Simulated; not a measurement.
# Be10Au2, r2SCAN: a self-consistent calculation at fixed positions

Program: an electronic-structure code (development build), plane waves with its own PAW datasets. The cell is a slab in vacuum. It was generated, and needn't be a real material.

## Input

Lengths are in Å, energies in eV and positions fractional. Keys for the starting density, mixing and convergence are left out.

```yaml
crystal:
  lattice:
    - [4.324511, 0.0, 0.0]
    - [2.015096, 3.833614, 0.0]
    - [0.0, 0.0, 23.00601707]
  atoms:
    - { symbol: Be, position: [0.792726, 0.892282, 0.45424849] }
    - { symbol: Be, position: [0.183796, 0.14012, 0.63053144] }
    - { symbol: Be, position: [0.835966, 0.435413, 0.48014585] }
    - { symbol: Be, position: [0.20252, 0.605517, 0.6109653] }
    - { symbol: Be, position: [0.435554, 0.871894, 0.44922205] }
    - { symbol: Be, position: [0.703644, 0.16192, 0.61135574] }
    - { symbol: Be, position: [0.663804, 0.680872, 0.37911815] }
    - { symbol: Be, position: [0.071131, 0.01954, 0.54248811] }
    - { symbol: Au, position: [0.007985, 0.080153, 0.36946856] }
    - { symbol: Au, position: [0.374905, 0.361938, 0.52220106] }
    - { symbol: Be, position: [0.391954, 0.427718, 0.40655657] }
    - { symbol: Be, position: [0.767362, 0.716008, 0.54845103] }
kpoints:
  mp_grid: { grid: [5, 5, 1], shift: [0.5, 0.5, 0.0] }
magnetization:
  spin_polarized: false
scf:
  occupations: { method: fermi_dirac }
  lower_state_search: "off"
hamiltonian:
  pseudopotentials: { kind: paw }
  xc: r2scan
efield:
  axis: 3
  dipole_correction: true
  amplitude: 0.019
basis:
  ecutwfc: 500
```

## Result

- Free energy: -27253.4575 eV per cell, -2271.1215 eV per atom (its zero depends on the PAW datasets)
- Energy extrapolated to zero smearing: -27253.4165 eV per cell
- Valence electrons: 58
- k-points at the start of the run: 13
- Spin: not polarised

Electrons near each atom are the smooth valence density's integral over a sphere (radii in Å: Be 1.31, Au 1.40). The spheres may overlap, only waves up to 11 Å⁻¹ are summed, and the values aren't ionic charges.

| Atom | Electrons |
|---|---|
| Be 1 | 2.51 |
| Be 2 | 1.74 |
| Be 3 | 2.46 |
| Be 4 | 2.11 |
| Be 5 | 2.60 |
| Be 6 | 2.02 |
| Be 7 | 2.11 |
| Be 8 | 2.14 |
| Au 9 | 17.90 |
| Au 10 | 18.19 |
| Be 11 | 1.82 |
| Be 12 | 2.10 |

Long-wave Fourier components of the smooth valence density, as its integral over the cell times exp(-iG·r), in electrons:

| h k l | d, Å | Re | Im |
|---|---|---|---|
| 0 0 1 | 23.006 | -48.3 | -9.95 |
| 0 0 2 | 11.503 | 25.5 | 11.9 |
| 0 0 3 | 7.669 | -3.79 | -3.64 |
| 0 0 4 | 5.752 | -5.43 | -9.77 |
| 0 0 5 | 4.601 | 0.77 | 20.1 |
| 0 0 6 | 3.834 | 10.2 | -22.0 |
| 0 1 0 | 3.834 | 3.40 | -16.1 |
| 1 0 0 | 3.828 | 3.98 | -9.06 |
| 0 1 1 | 3.781 | -2.08 | 4.40 |
| 0 1 -1 | 3.781 | 2.59 | 23.0 |
| 1 0 1 | 3.776 | 1.91 | -1.45 |
| 1 0 -1 | 3.776 | -1.54 | 18.7 |
| 1 1 0 | 3.704 | 9.87 | 5.78 |
| 1 1 1 | 3.657 | -13.8 | -15.8 |

This state isn't known to be the ground state.
